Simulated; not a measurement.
# Sr2O3Fe, HSE06: a self-consistent calculation at fixed positions

Program: an electronic-structure code (development build), plane waves with its own PAW datasets. The cell is a known structure type with other elements put in, at an estimated volume. It was generated, and needn't be a real material.

## Input

Lengths are in Å, energies in eV and positions fractional. Keys for the starting density, mixing and convergence are left out.

```yaml
crystal:
  lattice:
    - [2.507314, 2.568853, 0.0]
    - [2.507314, -2.568853, 0.0]
    - [1.586789, 0.0, -11.219576]
  atoms:
    - { symbol: Sr, position: [0.433, 0.433, 0.728] }
    - { symbol: Sr, position: [0.567, 0.567, 0.272] }
    - { symbol: O, position: [0.0, 0.0, 0.657] }
    - { symbol: O, position: [0.0, 0.0, 0.343] }
    - { symbol: Fe, position: [0.0, 0.0, 0.5], spin: 4.0 }
    - { symbol: O, position: [0.5, 0.5, 0.5] }
kpoints:
  mp_grid: { grid: [3, 3, 1], shift: [0, 0, 0] }
magnetization:
  spin_polarized: true
scf:
  occupations: { method: fermi_dirac, width: 0.0708 }
hamiltonian:
  pseudopotentials: { kind: paw }
  xc: hse06
basis:
  ecutwfc: 420
```

## Result

The hybrid ran on the mesh above. Its free energy and density were then corrected to a 5×5×2 mesh, by adding the change that a PBE run showed between the two meshes.

- Free energy: -13277.5638 eV per cell, -2212.9273 eV per atom (its zero depends on the PAW datasets)
- Valence electrons: 54
- Spin: collinear
- Total spin moment of the cell: about 4.6 μB

Electrons near each atom are the smooth valence density's integral over a sphere (radii in Å: Sr 1.40, O 0.95, Fe 1.40). The spheres may overlap, only waves up to 11 Å⁻¹ are summed, and the values aren't ionic charges. The spin moments are the program's own, from other spheres that don't overlap.

| Atom | Electrons | Spin moment, μB |
|---|---|---|
| Sr 1 | 8.03 | 0.00 |
| Sr 2 | 8.03 | 0.00 |
| O 3 | 5.75 | 0.12 |
| O 4 | 5.75 | 0.12 |
| Fe 5 | 15.80 | 3.65 |
| O 6 | 5.55 | 0.33 |

Long-wave Fourier components of the smooth valence density, as its integral over the cell times exp(-iG·r), in electrons:

| h k l | d, Å | Re | Im |
|---|---|---|---|
| 0 0 1 | 11.220 | -30.6 | 0.00 |
| 0 0 2 | 5.610 | 1.01 | 0.00 |
| 0 0 3 | 3.740 | -2.30 | 0.00 |
| 0 1 0 | 3.570 | 7.07 | 0.00 |
| 1 0 0 | 3.570 | 7.07 | 0.00 |
| 0 1 1 | 3.506 | -6.72 | 0.00 |
| 1 0 1 | 3.506 | -6.72 | 0.00 |
| 0 1 -1 | 3.307 | -15.0 | 0.00 |
| 1 0 -1 | 3.307 | -15.0 | 0.00 |
| 0 1 2 | 3.160 | 10.5 | 0.00 |
| 1 0 2 | 3.160 | 10.5 | 0.00 |
| 0 1 -2 | 2.883 | 11.7 | 0.00 |
| 1 0 -2 | 2.883 | 11.7 | 0.00 |
| 0 0 4 | 2.805 | 16.4 | 0.00 |

This state isn't known to be the ground state. A hybrid can settle in a wrong state on a partly filled d or f shell, so these values are doubtful.
